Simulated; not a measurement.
# Se8Lu4Cd2, PBEsol: a self-consistent calculation at fixed positions

Program: an electronic-structure code (development build), plane waves with its own PAW datasets. The cell is a known structure type with other elements put in, at an estimated volume, with no exact symmetry. It was generated, and needn't be a real material.

## Input

Lengths are in Å, energies in eV and positions fractional. Keys for the starting density, mixing and convergence are left out.

```yaml
crystal:
  lattice:
    - [-0.07047459, 5.70471834, 5.62594016]
    - [5.98423494, -0.23533987, 5.79080544]
    - [5.82148043, 5.70683012, -0.07258637]
  atoms:
    - { symbol: Se, position: [0.379278, 0.351543, 0.375988] }
    - { symbol: Se, position: [0.390289, 0.822948, 0.881262] }
    - { symbol: Se, position: [0.39473, 0.398274, 0.832602] }
    - { symbol: Se, position: [0.841191, 0.331416, 0.897888] }
    - { symbol: Se, position: [0.845902, 0.386974, 0.38537] }
    - { symbol: Se, position: [0.824624, 0.893977, 0.896686] }
    - { symbol: Se, position: [0.405035, 0.813905, 0.394711] }
    - { symbol: Se, position: [0.867194, 0.900816, 0.381403] }
    - { symbol: Lu, position: [0.697064, 0.608378, 0.576917] }
    - { symbol: Lu, position: [0.115897, 0.616517, 0.629795] }
    - { symbol: Lu, position: [0.679571, 0.592833, 0.094334] }
    - { symbol: Lu, position: [0.584836, 0.128456, 0.632318] }
    - { symbol: Cd, position: [0.991534, 0.008035, 0.978137] }
    - { symbol: Cd, position: [0.212766, 0.26805, 0.238306] }
kpoints:
  mp_grid: { grid: [3, 3, 3], shift: [0.0, 0.5, 0.5] }
magnetization:
  spin_polarized: false
scf:
  occupations: { method: fermi_dirac }
  lower_state_search: "off"
hamiltonian:
  pseudopotentials: { kind: paw }
  xc: pbesol
basis:
  ecutwfc: 420
```

## Result

- Free energy: -118224.2517 eV per cell, -8444.5894 eV per atom (its zero depends on the PAW datasets)
- Energy extrapolated to zero smearing: -118224.2508 eV per cell
- Valence electrons: 268
- k-points at the start of the run: 14
- Spin: not polarised

Electrons near each atom are the smooth valence density's integral over a sphere (radii in Å: Se 1.40, Lu 1.40, Cd 1.40). The spheres may overlap, only waves up to 11 Å⁻¹ are summed, and the values aren't ionic charges.

| Atom | Electrons |
|---|---|
| Se 1 | 15.06 |
| Se 2 | 14.99 |
| Se 3 | 15.05 |
| Se 4 | 15.23 |
| Se 5 | 15.30 |
| Se 6 | 15.16 |
| Se 7 | 15.00 |
| Se 8 | 15.08 |
| Lu 9 | 22.92 |
| Lu 10 | 22.68 |
| Lu 11 | 22.81 |
| Lu 12 | 22.76 |
| Cd 13 | 18.96 |
| Cd 14 | 18.70 |

Long-wave Fourier components of the smooth valence density, as its integral over the cell times exp(-iG·r), in electrons:

| h k l | d, Å | Re | Im |
|---|---|---|---|
| 0 1 0 | 6.953 | -24.8 | 8.11 |
| 0 0 1 | 6.704 | -15.1 | 16.8 |
| 1 0 0 | 6.692 | -10.6 | 33.2 |
| 1 1 1 | 6.589 | -8.99 | -12.8 |
| 0 1 1 | 5.934 | 6.16 | 1.94 |
| 1 0 1 | 5.816 | 7.67 | -2.14 |
| 1 1 0 | 5.741 | -2.68 | 0.07 |
| 1 -1 0 | 4.238 | 27.7 | -3.21 |
| 0 1 -1 | 4.171 | 33.6 | -6.95 |
| 1 2 1 | 4.156 | 32.7 | -9.86 |
| 1 0 -1 | 4.096 | 27.2 | 12.1 |
| 1 1 2 | 4.075 | 31.6 | 4.61 |
| 2 1 1 | 4.005 | 28.6 | 11.3 |
| 0 2 1 | 3.629 | 43.2 | 39.1 |

This state isn't known to be the ground state.
